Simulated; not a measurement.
# F8Li2Au2, a composed functional: a self-consistent calculation at fixed positions

Program: an electronic-structure code (development build), plane waves with its own PAW datasets. The cell is a known structure type with other elements put in, at an estimated volume. It was generated, and needn't be a real material.

## Input

Lengths are in Å, energies in eV and positions fractional. Keys for the starting density, mixing and convergence are left out.

```yaml
crystal:
  lattice:
    - [0.0, 5.36695, 0.0]
    - [5.36695, 0.0, 0.0]
    - [2.683475, 2.683475, -4.991073]
  atoms:
    - { symbol: F, position: [0.812, 0.312, 0.73] }
    - { symbol: F, position: [0.312, 0.458, 0.73] }
    - { symbol: F, position: [0.458, 0.958, 0.73] }
    - { symbol: F, position: [0.958, 0.812, 0.73] }
    - { symbol: F, position: [0.688, 0.542, 0.27] }
    - { symbol: F, position: [0.188, 0.688, 0.27] }
    - { symbol: F, position: [0.042, 0.188, 0.27] }
    - { symbol: F, position: [0.542, 0.042, 0.27] }
    - { symbol: Li, position: [0.25, 0.25, 0.5] }
    - { symbol: Li, position: [0.75, 0.75, 0.5] }
    - { symbol: Au, position: [0.5, 0.0, 0.0] }
    - { symbol: Au, position: [0.0, 0.5, 0.0] }
kpoints:
  mp_grid: { grid: [4, 4, 4], shift: [0.0, 0.0, 0.5] }
magnetization:
  spin_polarized: false
scf:
  occupations: { method: fermi_dirac }
  lower_state_search: "off"
hamiltonian:
  pseudopotentials: { kind: paw }
  xc:
    exchange: { pbe: { weight: 1.0, kappa: 0.999, mu: 0.2635 } }
    correlation: lda
basis:
  ecutwfc: 420
```

## Result

- Free energy: -33634.2318 eV per cell, -2802.8526 eV per atom (its zero depends on the PAW datasets)
- Energy extrapolated to zero smearing: -33634.2318 eV per cell
- Valence electrons: 100
- k-points at the start of the run: 11
- Spin: not polarised

Electrons near each atom are the smooth valence density's integral over a sphere (radii in Å: F 0.96, Li 1.40, Au 1.40). The spheres may overlap, only waves up to 11 Å⁻¹ are summed, and the values aren't ionic charges.

| Atom | Electrons |
|---|---|
| F 1 | 6.76 |
| F 2 | 6.76 |
| F 3 | 6.76 |
| F 4 | 6.76 |
| F 5 | 6.76 |
| F 6 | 6.76 |
| F 7 | 6.76 |
| F 8 | 6.76 |
| Li 9 | 2.58 |
| Li 10 | 2.58 |
| Au 11 | 18.44 |
| Au 12 | 18.44 |

Long-wave Fourier components of the smooth valence density, as the integral over the cell of the density times exp(-iG·r), in electrons:

| h k l | d, Å | Re | Im |
|---|---|---|---|
| 0 0 1 | 4.991 | 19.8 | 0.00 |
| 1 1 1 | 3.795 | -32.6 | 0.00 |
| 1 -1 0 | 3.795 | -32.6 | 0.00 |
| 1 1 0 | 3.021 | -25.8 | 0.00 |
| 1 1 2 | 3.021 | -25.8 | 0.00 |
| 1 -1 1 | 3.021 | -25.8 | 0.00 |
| 1 -1 -1 | 3.021 | -25.8 | 0.00 |
| 0 2 1 | 2.683 | -0.85 | 0.00 |
| 2 0 1 | 2.683 | -0.85 | 0.00 |
| 0 0 2 | 2.495 | -15.0 | 0.00 |
| 0 2 0 | 2.364 | 17.5 | 0.00 |
| 0 2 2 | 2.364 | 17.5 | 0.00 |
| 2 0 0 | 2.364 | 17.5 | 0.00 |
| 2 0 2 | 2.364 | 17.5 | 0.00 |

This state isn't known to be the ground state.
